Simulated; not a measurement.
# Be4, a composed functional: a self-consistent calculation at fixed positions

Program: an electronic-structure code (development build), plane waves with its own PAW datasets. The cell is a known structure type with other elements put in, at an estimated volume, with no exact symmetry. It was generated, and needn't be a real material.

## Input

Lengths are in Å, energies in eV and positions fractional. Keys for the starting density, mixing and convergence are left out.

```yaml
crystal:
  lattice:
    - [3.3582095, 1.9440359, -0.00338668]
    - [-1.12130707, 1.9473327, 0.02514394]
    - [1.09609722, 1.97827624, 3.55999617]
  atoms:
    - { symbol: Be, position: [0.070867, 0.37591, 0.242258] }
    - { symbol: Be, position: [0.536203, 0.925742, 0.238938] }
    - { symbol: Be, position: [0.477444, 0.094512, 0.723004] }
    - { symbol: Be, position: [0.967086, 0.622727, 0.713993] }
kpoints:
  mp_grid: { grid: [5, 8, 5], shift: [0.0, 0.5, 0.5] }
magnetization:
  spin_polarized: false
scf:
  occupations: { method: fermi_dirac }
  lower_state_search: "off"
hamiltonian:
  pseudopotentials: { kind: paw }
  xc: { exchange: slater, correlation: lda }
basis:
  ecutwfc: 420
```

## Result

- Free energy: -352.7194 eV per cell, -88.1798 eV per atom (its zero depends on the PAW datasets)
- Energy extrapolated to zero smearing: -352.7145 eV per cell
- Valence electrons: 8
- k-points at the start of the run: 100
- Spin: not polarised

Electrons near each atom are the smooth valence density's integral over a sphere (radii in Å: Be 1.31). The spheres may overlap, only waves up to 11 Å⁻¹ are summed, and the values aren't ionic charges.

| Atom | Electrons |
|---|---|
| Be 1 | 2.49 |
| Be 2 | 2.47 |
| Be 3 | 2.45 |
| Be 4 | 2.48 |

Long-wave Fourier components of the smooth valence density, as its integral over the cell times exp(-iG·r), in electrons:

| h k l | d, Å | Re | Im |
|---|---|---|---|
| 0 0 1 | 3.549 | -0.28 | -0.04 |
| 1 0 0 | 3.407 | -0.07 | -0.14 |
| 1 0 1 | 3.402 | -0.33 | 0.02 |
| 0 1 1 | 2.156 | -0.06 | -0.03 |
| 0 1 0 | 2.128 | 0.07 | -0.02 |
| 1 0 -1 | 2.022 | 0.04 | -0.01 |
| 1 0 2 | 2.018 | 0.04 | 0.02 |
| 1 1 1 | 1.946 | -0.12 | 0.00 |
| 1 -1 0 | 1.942 | -0.18 | 0.00 |
| 2 0 1 | 1.940 | -0.17 | 0.01 |
| 0 0 2 | 1.774 | 0.11 | 0.03 |
| 1 1 2 | 1.720 | -0.17 | -0.02 |
| 1 -1 -1 | 1.718 | 0.17 | -0.03 |
| 2 0 0 | 1.704 | -0.16 | 0.03 |

This state isn't known to be the ground state.
